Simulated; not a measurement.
# AgCdK2Se4, a composed functional: a self-consistent calculation at fixed positions

Program: an electronic-structure code (development build), plane waves with its own PAW datasets. The cell is a known structure type with other elements put in, at an estimated volume. It was generated, and needn't be a real material.

## Input

Lengths are in Å, energies in eV and positions fractional. Keys for the starting density, mixing and convergence are left out.

```yaml
crystal:
  lattice:
    - [-3.986236, 3.986236, 3.433664]
    - [3.986236, -3.986236, 3.433664]
    - [3.986236, 3.986236, -3.433664]
  atoms:
    - { symbol: Ag, position: [0.5, 0.5, 0.0] }
    - { symbol: Cd, position: [0.0, 0.0, 0.0] }
    - { symbol: K, position: [0.5, 0.0, 0.5] }
    - { symbol: K, position: [0.0, 0.5, 0.5] }
    - { symbol: Se, position: [0.5641, 0.5641, 0.6556] }
    - { symbol: Se, position: [0.4359, 0.0915, 0.0] }
    - { symbol: Se, position: [0.9085, 0.9085, 0.3444] }
    - { symbol: Se, position: [0.0915, 0.4359, 0.0] }
kpoints:
  mp_grid: { grid: [2, 2, 2], shift: [0, 0, 0] }
magnetization:
  spin_polarized: false
scf:
  occupations: { method: fermi_dirac }
hamiltonian:
  pseudopotentials: { kind: paw }
  xc:
    exchange: pbe
    correlation: pbe
    exx: { coeff: 0.13, omega: 0.103 }
basis:
  ecutwfc: 420
```

## Result

The hybrid ran on the mesh above. Its free energy and density were then corrected to a 4×4×3 mesh, by adding the change that a PBE run showed between the two meshes.

- Free energy: -40807.5616 eV per cell, -5100.9452 eV per atom (its zero depends on the PAW datasets)
- Valence electrons: 121
- k-points at the start of the run: 4
- Spin: not polarised

Electrons near each atom are the smooth valence density's integral over a sphere (radii in Å: Ag 1.40, Cd 1.40, K 1.40, Se 1.40). The spheres may overlap, only waves up to 11 Å⁻¹ are summed, and the values aren't ionic charges.

| Atom | Electrons |
|---|---|
| Ag 1 | 18.15 |
| Cd 2 | 18.73 |
| K 3 | 7.83 |
| K 4 | 7.83 |
| Se 5 | 14.93 |
| Se 6 | 14.93 |
| Se 7 | 14.93 |
| Se 8 | 14.93 |

Long-wave Fourier components of the smooth valence density, as its integral over the cell times exp(-iG·r), in electrons:

| h k l | d, Å | Re | Im |
|---|---|---|---|
| 0 0 1 | 5.637 | 32.1 | 0.00 |
| 1 -1 0 | 5.637 | 32.1 | 0.00 |
| 0 1 0 | 5.203 | -1.37 | 0.00 |
| 0 1 -1 | 5.203 | -1.37 | 0.00 |
| 1 0 0 | 5.203 | -1.37 | 0.00 |
| 1 0 -1 | 5.203 | -1.37 | 0.00 |
| 1 -1 1 | 3.986 | 14.5 | 0.00 |
| 1 -1 -1 | 3.986 | 14.5 | 0.00 |
| 1 1 -1 | 3.434 | -6.91 | 0.00 |
| 0 1 1 | 3.164 | 1.89 | -32.9 |
| 0 1 -2 | 3.164 | 1.89 | -32.9 |
| 1 0 1 | 3.164 | 1.89 | -32.9 |
| 1 0 -2 | 3.164 | 1.89 | -32.9 |
| 1 -2 0 | 3.164 | 1.89 | -32.9 |

This state isn't known to be the ground state.
